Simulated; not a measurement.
# Cs2Cl6Pb, a composed functional: a self-consistent calculation at fixed positions

Program: an electronic-structure code (development build), plane waves with its own PAW datasets. The cell is a known structure type with other elements put in, then strained and with its atoms displaced. It was generated, and needn't be a real material.

## Input

Lengths are in Å, energies in eV and positions fractional. Keys for the starting density, mixing and convergence are left out.

```yaml
crystal:
  lattice:
    - [-0.111899, 5.171567, 5.140835]
    - [4.984876, -0.024538, 5.053475]
    - [5.020474, 5.119805, -0.060136]
  atoms:
    - { symbol: Cs, position: [0.256879, 0.257205, 0.247585] }
    - { symbol: Cs, position: [0.739385, 0.764304, 0.747277] }
    - { symbol: Cl, position: [0.764501, 0.225586, 0.228911] }
    - { symbol: Cl, position: [0.229516, 0.770594, 0.288289] }
    - { symbol: Cl, position: [0.236071, 0.793101, 0.748835] }
    - { symbol: Cl, position: [0.736016, 0.216217, 0.81019] }
    - { symbol: Cl, position: [0.226374, 0.263912, 0.745721] }
    - { symbol: Cl, position: [0.738462, 0.756888, 0.235419] }
    - { symbol: Pb, position: [0.003415, 0.034122, 0.982053] }
kpoints:
  mp_grid: { grid: [3, 3, 3], shift: [0.5, 0.0, 0.0] }
magnetization:
  spin_polarized: false
scf:
  occupations: { method: fermi_dirac, width: 0.0255 }
  lower_state_search: "off"
hamiltonian:
  pseudopotentials: { kind: paw }
  xc:
    exchange: { pbe: { weight: 1.0, kappa: 0.74, mu: 0.1713 } }
    correlation: lda
basis:
  ecutwfc: 420
```

## Result

- Free energy: -29821.5154 eV per cell, -3313.5017 eV per atom (its zero depends on the PAW datasets)
- Energy extrapolated to zero smearing: -29821.5154 eV per cell
- Valence electrons: 74
- k-points at the start of the run: 14
- Spin: not polarised

Electrons near each atom are the smooth valence density's integral over a sphere (radii in Å: Cs 1.40, Cl 1.28, Pb 1.40). The spheres may overlap, only waves up to 11 Å⁻¹ are summed, and the values aren't ionic charges.

| Atom | Electrons |
|---|---|
| Cs 1 | 6.71 |
| Cs 2 | 6.71 |
| Cl 3 | 6.36 |
| Cl 4 | 6.20 |
| Cl 5 | 6.26 |
| Cl 6 | 6.35 |
| Cl 7 | 6.31 |
| Cl 8 | 6.21 |
| Pb 9 | 12.33 |

Long-wave Fourier components of the smooth valence density, as the integral over the cell of the density times exp(-iG·r), in electrons:

| h k l | d, Å | Re | Im |
|---|---|---|---|
| 1 0 0 | 6.002 | 12.5 | -0.11 |
| 0 0 1 | 5.922 | 13.2 | 0.92 |
| 0 1 0 | 5.866 | 15.6 | -2.26 |
| 1 1 1 | 5.828 | 12.7 | -1.15 |
| 1 0 1 | 5.157 | 10.1 | 5.54 |
| 1 1 0 | 5.126 | 9.38 | -1.41 |
| 0 1 1 | 5.057 | 10.1 | -3.59 |
| 1 0 -1 | 3.653 | 7.49 | 2.54 |
| 2 1 1 | 3.645 | 8.07 | -2.91 |
| 1 -1 0 | 3.638 | 8.43 | 2.80 |
| 0 1 -1 | 3.627 | 8.21 | -6.49 |
| 1 1 2 | 3.584 | 9.13 | 4.45 |
| 1 2 1 | 3.549 | 7.82 | -4.67 |
| 2 0 1 | 3.128 | 8.78 | 0.82 |

This state isn't known to be the ground state.
